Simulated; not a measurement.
# SmTi, PBE +U: a self-consistent calculation at fixed positions

Program: an electronic-structure code (development build), plane waves with its own PAW datasets. The cell is a known structure type with other elements put in, at an estimated volume. It was generated, and needn't be a real material.

## Input

Lengths are in Å, energies in eV and positions fractional. Keys for the starting density, mixing and convergence are left out.

```yaml
crystal:
  lattice:
    - [3.83946995, 0.0, 0.0]
    - [0.0, 3.83946995, 0.0]
    - [0.0, 0.0, 3.83946995]
  atoms:
    - { symbol: Sm, position: [0.0, 0.0, 0.0] }
    - { symbol: Ti, position: [0.5, 0.5, 0.5] }
kpoints:
  mp_grid: { grid: [5, 5, 5], shift: [0.0, 0.0, 0.0] }
magnetization:
  spin_polarized: true
scf:
  occupations: { method: fermi_dirac }
hamiltonian:
  pseudopotentials: { kind: paw }
  xc: pbe
  hubbard:
    projectors: all-electron-ortho-atomic
    sites:
      - { species: Sm, l: f, u_eff: 4.89 }
      - { species: Ti, l: d, u_eff: 1.92 }
basis:
  ecutwfc: 420
```

## Result

- Free energy: -10740.9611 eV per cell, -5370.4806 eV per atom (its zero depends on the PAW datasets)
- Energy extrapolated to zero smearing: -10740.9143 eV per cell
- Valence electrons: 28
- k-points at the start of the run: 63 (the crystal's symmetry wasn't imposed)
- Spin: collinear
- Total spin moment of the cell: about 9.3 μB

Electrons near each atom are the smooth valence density's integral over a sphere (radii in Å: Sm 1.40, Ti 1.40). The spheres may overlap, only waves up to 11 Å⁻¹ are summed, and the values aren't ionic charges. The spin moments are the program's own, from other spheres that don't overlap.

| Atom | Electrons | Spin moment, μB |
|---|---|---|
| Sm 1 | 13.90 | 6.15 |
| Ti 2 | 10.62 | 2.16 |

Long-wave Fourier components of the smooth valence density, as its integral over the cell times exp(-iG·r), in electrons:

| h k l | d, Å | Re | Im |
|---|---|---|---|
| 0 0 1 | 3.840 | 2.12 | 0.00 |
| 0 1 0 | 3.840 | 2.12 | 0.00 |
| 1 0 0 | 3.840 | 2.17 | 0.00 |
| 0 1 1 | 2.715 | 14.7 | 0.00 |
| 0 1 -1 | 2.715 | 14.7 | 0.00 |
| 1 0 1 | 2.715 | 14.7 | 0.00 |
| 1 0 -1 | 2.715 | 14.7 | 0.00 |
| 1 1 0 | 2.715 | 14.7 | 0.00 |
| 1 -1 0 | 2.715 | 14.7 | 0.00 |
| 1 1 1 | 2.217 | 0.70 | 0.00 |
| 1 1 -1 | 2.217 | 0.70 | 0.00 |
| 1 -1 1 | 2.217 | 0.70 | 0.00 |
| 1 -1 -1 | 2.217 | 0.70 | 0.00 |
| 0 0 2 | 1.920 | 9.62 | 0.00 |

This state isn't known to be the ground state. An open f shell has many self-consistent states, and a run often ends in a higher one.
